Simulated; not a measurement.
# Bi2N3Ga2S4, r2SCAN: a self-consistent calculation at fixed positions

Program: an electronic-structure code (development build), plane waves with its own PAW datasets. The cell is a known structure type with other elements put in, at an estimated volume. It was generated, and needn't be a real material.

## Input

Lengths are in Å, energies in eV and positions fractional. Keys for the starting density, mixing and convergence are left out.

```yaml
crystal:
  lattice:
    - [3.788254, 0.0, 0.0]
    - [-1.894127, 3.280732, 0.0]
    - [-1.894127, 1.093574, 18.195005]
  atoms:
    - { symbol: Bi, position: [0.05416, 0.94584, 0.16248] }
    - { symbol: Bi, position: [0.94584, 0.05416, 0.83752] }
    - { symbol: "N", position: [0.77739, 0.22261, 0.33217] }
    - { symbol: "N", position: [0.22261, 0.77739, 0.66783] }
    - { symbol: "N", position: [0.5, 0.5, 0.5] }
    - { symbol: Ga, position: [0.69161, 0.30839, 0.07483] }
    - { symbol: Ga, position: [0.30839, 0.69161, 0.92517] }
    - { symbol: S, position: [0.41621, 0.58379, 0.24863] }
    - { symbol: S, position: [0.58379, 0.41621, 0.75137] }
    - { symbol: S, position: [0.13877, 0.86123, 0.41631] }
    - { symbol: S, position: [0.86123, 0.13877, 0.58369] }
kpoints:
  mp_grid: { grid: [6, 6, 1], shift: [0.0, 0.0, 0.5] }
magnetization:
  spin_polarized: false
scf:
  occupations: { method: fermi_dirac, width: 0.0105 }
  lower_state_search: "off"
hamiltonian:
  pseudopotentials: { kind: paw }
  xc: r2scan
basis:
  ecutwfc: 500
```

## Result

- Free energy: -37160.0498 eV per cell, -3378.1863 eV per atom (its zero depends on the PAW datasets)
- Energy extrapolated to zero smearing: -37160.0485 eV per cell
- Valence electrons: 95
- k-points at the start of the run: 13
- Spin: not polarised

Electrons near each atom are the smooth valence density's integral over a sphere (radii in Å: Bi 1.40, N 1.02, Ga 1.40, S 1.32). The spheres may overlap, only waves up to 11 Å⁻¹ are summed, and the values aren't ionic charges.

| Atom | Electrons |
|---|---|
| Bi 1 | 12.96 |
| Bi 2 | 12.96 |
| N 3 | 4.14 |
| N 4 | 4.14 |
| N 5 | 4.11 |
| Ga 6 | 11.95 |
| Ga 7 | 11.95 |
| S 8 | 5.13 |
| S 9 | 5.13 |
| S 10 | 4.61 |
| S 11 | 4.61 |

Long-wave Fourier components of the smooth valence density, as its integral over the cell times exp(-iG·r), in electrons:

| h k l | d, Å | Re | Im |
|---|---|---|---|
| 0 0 1 | 18.195 | 18.3 | 0.00 |
| 0 0 2 | 9.098 | -3.53 | 0.00 |
| 0 0 3 | 6.065 | -16.6 | 0.00 |
| 0 0 4 | 4.549 | -15.2 | 0.00 |
| 0 0 5 | 3.639 | -8.56 | 0.00 |
| 0 1 0 | 3.275 | 5.63 | 0.00 |
| 1 -1 -1 | 3.275 | 5.63 | 0.00 |
| 1 0 0 | 3.275 | 5.63 | 0.00 |
| 0 1 1 | 3.257 | -1.92 | 0.00 |
| 1 0 -1 | 3.257 | -1.92 | 0.00 |
| 1 -1 0 | 3.257 | -1.91 | 0.00 |
| 1 -1 -2 | 3.190 | 6.10 | 0.00 |
| 0 1 -1 | 3.190 | 6.09 | 0.00 |
| 1 0 1 | 3.190 | 6.09 | 0.00 |

This state isn't known to be the ground state.
